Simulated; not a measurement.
# Ga6NiLu2, PBE: a self-consistent calculation at fixed positions

Program: an electronic-structure code (development build), plane waves with its own PAW datasets. The cell is a known structure type with other elements put in, then strained and with its atoms displaced. It was generated, and needn't be a real material.

## Input

Lengths are in Å, energies in eV and positions fractional. Keys for the starting density, mixing and convergence are left out.

```yaml
crystal:
  lattice:
    - [3.866984, 0.000211, -0.000853]
    - [1.932945, -10.022249, -0.007945]
    - [0.000866, -0.002947, -3.927258]
  atoms:
    - { symbol: Ga, position: [0.718598, 0.600611, 0.519197] }
    - { symbol: Ga, position: [0.275446, 0.404277, 0.477096] }
    - { symbol: Ga, position: [0.089864, 0.851867, 0.488381] }
    - { symbol: Ga, position: [0.952682, 0.127235, 0.498358] }
    - { symbol: Ga, position: [0.437599, 0.124496, 0.98931] }
    - { symbol: Ga, position: [0.583432, 0.861055, 0.998957] }
    - { symbol: Ni, position: [0.473803, 0.994184, 0.510085] }
    - { symbol: Lu, position: [0.186201, 0.650203, 0.002791] }
    - { symbol: Lu, position: [0.780144, 0.363374, 0.000504] }
kpoints:
  mp_grid: { grid: [5, 2, 5], shift: [0.0, 0.5, 0.0] }
magnetization:
  spin_polarized: false
scf:
  occupations: { method: fermi_dirac, width: 0.0385 }
  lower_state_search: "off"
hamiltonian:
  pseudopotentials: { kind: paw }
  xc: pbe
basis:
  ecutwfc: 420
```

## Result

- Free energy: -58004.4905 eV per cell, -6444.9434 eV per atom (its zero depends on the PAW datasets)
- Energy extrapolated to zero smearing: -58004.4723 eV per cell
- Valence electrons: 146
- k-points at the start of the run: 25
- Spin: not polarised

Electrons near each atom are the smooth valence density's integral over a sphere (radii in Å: Ga 1.40, Ni 1.38, Lu 1.40). The spheres may overlap, only waves up to 11 Å⁻¹ are summed, and the values aren't ionic charges.

| Atom | Electrons |
|---|---|
| Ga 1 | 12.20 |
| Ga 2 | 12.21 |
| Ga 3 | 12.30 |
| Ga 4 | 12.24 |
| Ga 5 | 12.25 |
| Ga 6 | 12.32 |
| Ni 7 | 18.28 |
| Lu 8 | 23.12 |
| Lu 9 | 23.02 |

Long-wave Fourier components of the smooth valence density, as its integral over the cell times exp(-iG·r), in electrons:

| h k l | d, Å | Re | Im |
|---|---|---|---|
| 0 1 0 | 10.022 | 0.40 | 4.06 |
| 0 2 0 | 5.011 | 8.32 | 1.15 |
| 0 0 1 | 3.927 | 3.69 | 0.22 |
| 1 0 0 | 3.797 | -7.16 | -2.68 |
| 1 1 0 | 3.797 | -1.94 | -2.46 |
| 0 1 1 | 3.658 | -22.1 | 1.46 |
| 0 1 -1 | 3.655 | -21.2 | -1.36 |
| 1 -1 0 | 3.347 | -34.3 | -6.90 |
| 1 2 0 | 3.347 | -35.4 | -4.53 |
| 0 3 0 | 3.341 | 21.2 | -8.20 |
| 0 2 1 | 3.093 | -23.3 | 1.23 |
| 0 2 -1 | 3.089 | -29.5 | -0.87 |
| 1 -2 0 | 2.783 | -2.90 | 4.42 |
| 1 3 0 | 2.783 | -10.1 | -3.69 |

This state isn't known to be the ground state.
